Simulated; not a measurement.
# Se8Ho4Re4, r2SCAN: a self-consistent calculation at fixed positions

Program: an electronic-structure code (development build), plane waves with its own PAW datasets. The cell is a known structure type with other elements put in, at an estimated volume. It was generated, and needn't be a real material.

## Input

Lengths are in Å, energies in eV and positions fractional. Keys for the starting density, mixing and convergence are left out.

```yaml
crystal:
  lattice:
    - [14.076729, 0.0, 0.0]
    - [0.0, 4.175992, 0.0]
    - [0.0, 0.0, 6.598842]
  atoms:
    - { symbol: Se, position: [0.4617, 0.25, 0.76] }
    - { symbol: Se, position: [0.0383, 0.75, 0.26] }
    - { symbol: Se, position: [0.9617, 0.25, 0.74] }
    - { symbol: Se, position: [0.5383, 0.75, 0.24] }
    - { symbol: Ho, position: [0.13474, 0.25, 0.49299] }
    - { symbol: Ho, position: [0.36526, 0.75, 0.99299] }
    - { symbol: Ho, position: [0.63474, 0.25, 0.00701] }
    - { symbol: Ho, position: [0.86526, 0.75, 0.50701] }
    - { symbol: Re, position: [0.4469, 0.25, 0.389] }
    - { symbol: Re, position: [0.0531, 0.75, 0.889] }
    - { symbol: Re, position: [0.9469, 0.25, 0.111] }
    - { symbol: Re, position: [0.5531, 0.75, 0.611] }
    - { symbol: Se, position: [0.2931, 0.25, 0.2313] }
    - { symbol: Se, position: [0.2069, 0.75, 0.7313] }
    - { symbol: Se, position: [0.7931, 0.25, 0.2687] }
    - { symbol: Se, position: [0.7069, 0.75, 0.7687] }
kpoints:
  mp_grid: { grid: [2, 4, 3], shift: [0.0, 0.5, 0.5] }
magnetization:
  spin_polarized: false
scf:
  occupations: { method: fermi_dirac }
  lower_state_search: standard
hamiltonian:
  pseudopotentials: { kind: paw }
  xc: r2scan
basis:
  ecutwfc: 500
```

## Result

- Free energy: -132671.0213 eV per cell, -8291.9388 eV per atom (its zero depends on the PAW datasets)
- Energy extrapolated to zero smearing: -132670.1857 eV per cell
- Valence electrons: 272
- k-points at the start of the run: 8
- Spin: not polarised

Electrons near each atom are the smooth valence density's integral over a sphere (radii in Å: Se 1.40, Ho 1.40, Re 1.40). The spheres may overlap, only waves up to 11 Å⁻¹ are summed, and the values aren't ionic charges.

| Atom | Electrons |
|---|---|
| Se 1 | 15.29 |
| Se 2 | 15.29 |
| Se 3 | 15.29 |
| Se 4 | 15.29 |
| Ho 5 | 18.94 |
| Ho 6 | 18.94 |
| Ho 7 | 18.94 |
| Ho 8 | 18.94 |
| Re 9 | 13.59 |
| Re 10 | 13.59 |
| Re 11 | 13.59 |
| Re 12 | 13.59 |
| Se 13 | 15.30 |
| Se 14 | 15.30 |
| Se 15 | 15.30 |
| Se 16 | 15.30 |

Long-wave Fourier components of the smooth valence density, as its integral over the cell times exp(-iG·r), in electrons:

| h k l | d, Å | Re | Im |
|---|---|---|---|
| 2 0 0 | 7.038 | 33.9 | 0.00 |
| 1 0 1 | 5.975 | -16.8 | 0.00 |
| 1 0 -1 | 5.975 | -16.8 | 0.00 |
| 2 0 1 | 4.814 | 18.5 | 0.00 |
| 2 0 -1 | 4.814 | -18.5 | 0.00 |
| 3 0 1 | 3.824 | 70.0 | 0.00 |
| 3 0 -1 | 3.824 | 70.0 | 0.00 |
| 2 1 0 | 3.591 | 11.3 | 0.00 |
| 2 -1 0 | 3.591 | -11.3 | 0.00 |
| 0 1 1 | 3.529 | -27.3 | 0.00 |
| 0 1 -1 | 3.529 | 27.3 | 0.00 |
| 4 0 0 | 3.519 | 0.77 | 0.00 |
| 1 1 1 | 3.423 | 47.2 | 0.00 |
| 1 1 -1 | 3.423 | 47.2 | 0.00 |

This state isn't known to be the ground state.
